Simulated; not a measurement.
# Cu2O4Cs4, PBE: a self-consistent calculation at fixed positions

Program: an electronic-structure code (development build), plane waves with its own PAW datasets. The cell matches entry 1536867 of the Crystallography Open Database, at 1.002 times its volume per atom.

## Input

Lengths are in Å, energies in eV and positions fractional. Keys for the starting density, mixing and convergence are left out.

```yaml
crystal:
  lattice:
    - [-3.97986493, 3.97986493, 14.56948793]
    - [1.98993246, -1.98993246, 7.28474397]
    - [1.98993246, 1.98993246, -7.28474397]
  atoms:
    - { symbol: Cu, position: [0.0, 0.0, 0.0], spin: 1.0 }
    - { symbol: Cu, position: [0.5, 0.0, 0.0], spin: 1.0 }
    - { symbol: O, position: [0.0, 0.5, 0.5] }
    - { symbol: O, position: [0.5, 0.5, 0.5] }
    - { symbol: O, position: [0.25, 0.0, 0.5] }
    - { symbol: O, position: [0.75, 0.0, 0.5] }
    - { symbol: Cs, position: [0.125, 0.75, 0.5] }
    - { symbol: Cs, position: [0.625, 0.75, 0.5] }
    - { symbol: Cs, position: [0.375, 0.25, 0.5] }
    - { symbol: Cs, position: [0.875, 0.25, 0.5] }
kpoints:
  mp_grid: { grid: [3, 5, 6], shift: [0.5, 0.0, 0.0] }
magnetization:
  spin_polarized: true
scf:
  occupations: { method: fermi_dirac }
hamiltonian:
  pseudopotentials: { kind: paw }
  xc: pbe
basis:
  ecutwfc: 420
```

## Result

- Free energy: -38184.0892 eV per cell, -3818.4089 eV per atom (its zero depends on the PAW datasets)
- Energy extrapolated to zero smearing: -38183.9959 eV per cell
- Valence electrons: 98
- k-points at the start of the run: 46
- Spin: collinear
- Total spin moment of the cell: about 2.0 μB

Electrons near each atom are the smooth valence density's integral over a sphere (radii in Å: Cu 1.40, O 0.95, Cs 1.40). The spheres may overlap, only waves up to 11 Å⁻¹ are summed, and the values aren't ionic charges. The spin moments are the program's own, from other spheres that don't overlap.

| Atom | Electrons | Spin moment, μB |
|---|---|---|
| Cu 1 | 18.69 | 0.12 |
| Cu 2 | 18.69 | 0.12 |
| O 3 | 5.42 | 0.43 |
| O 4 | 5.42 | 0.43 |
| O 5 | 5.42 | 0.43 |
| O 6 | 5.42 | 0.43 |
| Cs 7 | 7.02 | 0.00 |
| Cs 8 | 7.02 | 0.00 |
| Cs 9 | 7.02 | 0.00 |
| Cs 10 | 7.02 | 0.00 |

Long-wave Fourier components of the smooth valence density, as its integral over the cell times exp(-iG·r), in electrons:

| h k l | d, Å | Re | Im |
|---|---|---|---|
| 2 1 -1 | 7.285 | 30.5 | 0.00 |
| 0 1 -1 | 3.839 | 31.5 | 0.00 |
| 2 0 0 | 3.839 | 31.5 | 0.00 |
| 2 0 -1 | 3.839 | 31.5 | 0.00 |
| 0 1 0 | 3.839 | 31.5 | 0.00 |
| 4 2 -2 | 3.642 | 68.0 | 0.00 |
| 2 2 -2 | 3.078 | 29.0 | 0.00 |
| 4 1 -1 | 3.078 | 29.0 | 0.00 |
| 4 1 -2 | 3.078 | 29.0 | 0.00 |
| 2 2 -1 | 3.078 | 29.0 | 0.00 |
| 2 -1 0 | 2.814 | 1.12 | 0.00 |
| 0 0 1 | 2.814 | 1.12 | 0.00 |
| 2 1 -2 | 2.625 | 19.4 | 0.00 |
| 0 2 -1 | 2.625 | 19.4 | 0.00 |

This state isn't known to be the ground state.
